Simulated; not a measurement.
# VK3O8C, a composed functional +U: a self-consistent calculation at fixed positions

Program: an electronic-structure code (development build), plane waves with its own PAW datasets. The cell is disordered. It was generated, and needn't be a real material.

## Input

Lengths are in Å, energies in eV and positions fractional. Keys for the starting density, mixing and convergence are left out.

```yaml
crystal:
  lattice:
    - [5.636214, 0.087761, -0.582861]
    - [0.180887, 6.455435, 0.397862]
    - [0.455265, -0.224678, 5.40041]
  atoms:
    - { symbol: V, position: [0.062177, 0.158692, 0.627416] }
    - { symbol: K, position: [0.549088, 0.290913, 0.420041] }
    - { symbol: K, position: [0.315272, 0.76061, 0.888879] }
    - { symbol: K, position: [0.948892, 0.674918, 0.385977] }
    - { symbol: O, position: [0.43657, 0.323856, 0.896987] }
    - { symbol: O, position: [0.574611, 0.928614, 0.218803] }
    - { symbol: O, position: [0.243242, 0.154523, 0.058055] }
    - { symbol: O, position: [0.005226, 0.313827, 0.186078] }
    - { symbol: O, position: [0.066248, 0.428576, 0.900012] }
    - { symbol: O, position: [0.583509, 0.892397, 0.539799] }
    - { symbol: O, position: [0.299847, 0.932672, 0.395141] }
    - { symbol: O, position: [0.993816, 0.049619, 0.221815] }
    - { symbol: C, position: [0.613299, 0.078518, 0.929364] }
kpoints:
  mp_grid: { grid: [3, 3, 4], shift: [0.5, 0.5, 0.0] }
magnetization:
  spin_polarized: false
scf:
  occupations: { method: gaussian, width: 0.0617 }
  lower_state_search: "off"
hamiltonian:
  pseudopotentials: { kind: paw }
  xc: { exchange: r2scan, correlation: pbesol }
  hubbard:
    projectors: all-electron-ortho-atomic
    sites: [{ species: V, l: d, u: 3.8, j: 0.99 }]
basis:
  ecutwfc: 500
```

## Result

- Free energy: -12337.2082 eV per cell, -949.0160 eV per atom (its zero depends on the PAW datasets)
- Energy extrapolated to zero smearing: -12337.2068 eV per cell
- Valence electrons: 92
- k-points at the start of the run: 19
- Spin: not polarised

Electrons near each atom are the smooth valence density's integral over a sphere (radii in Å: V 1.40, K 1.40, O 0.95, C 1.06). The spheres may overlap, only waves up to 11 Å⁻¹ are summed, and the values aren't ionic charges.

| Atom | Electrons |
|---|---|
| V 1 | 11.54 |
| K 2 | 7.91 |
| K 3 | 7.92 |
| K 4 | 7.89 |
| O 5 | 5.42 |
| O 6 | 5.45 |
| O 7 | 5.39 |
| O 8 | 5.40 |
| O 9 | 5.47 |
| O 10 | 5.43 |
| O 11 | 5.43 |
| O 12 | 5.45 |
| C 13 | 3.07 |

Eigenvalues of the Hubbard occupation matrices (for one spin):

- V 1 3d: 0.03 0.06 0.12 0.58 0.96

Long-wave Fourier components of the smooth valence density, as its integral over the cell times exp(-iG·r), in electrons:

| h k l | d, Å | Re | Im |
|---|---|---|---|
| 0 1 0 | 6.464 | 17.7 | -15.0 |
| 1 0 0 | 5.662 | 4.53 | -14.0 |
| 0 0 1 | 5.422 | -2.31 | -7.40 |
| 1 1 0 | 4.340 | -10.6 | -10.0 |
| 0 1 1 | 4.202 | -4.52 | -11.9 |
| 1 -1 0 | 4.182 | -2.66 | 5.17 |
| 0 1 -1 | 4.108 | -9.79 | 1.54 |
| 1 0 -1 | 3.956 | -8.71 | -6.85 |
| 1 0 1 | 3.877 | 5.35 | -11.7 |
| 1 1 -1 | 3.389 | -2.01 | -1.68 |
| 1 1 1 | 3.388 | -1.03 | 6.98 |
| 1 -1 -1 | 3.361 | 3.92 | 4.82 |
| 1 -1 1 | 3.265 | -9.03 | 8.55 |
| 0 2 0 | 3.232 | -9.42 | 4.56 |

A later search on this cell and these settings reached a state 1.2 meV per atom lower, so the state above isn't the ground state.
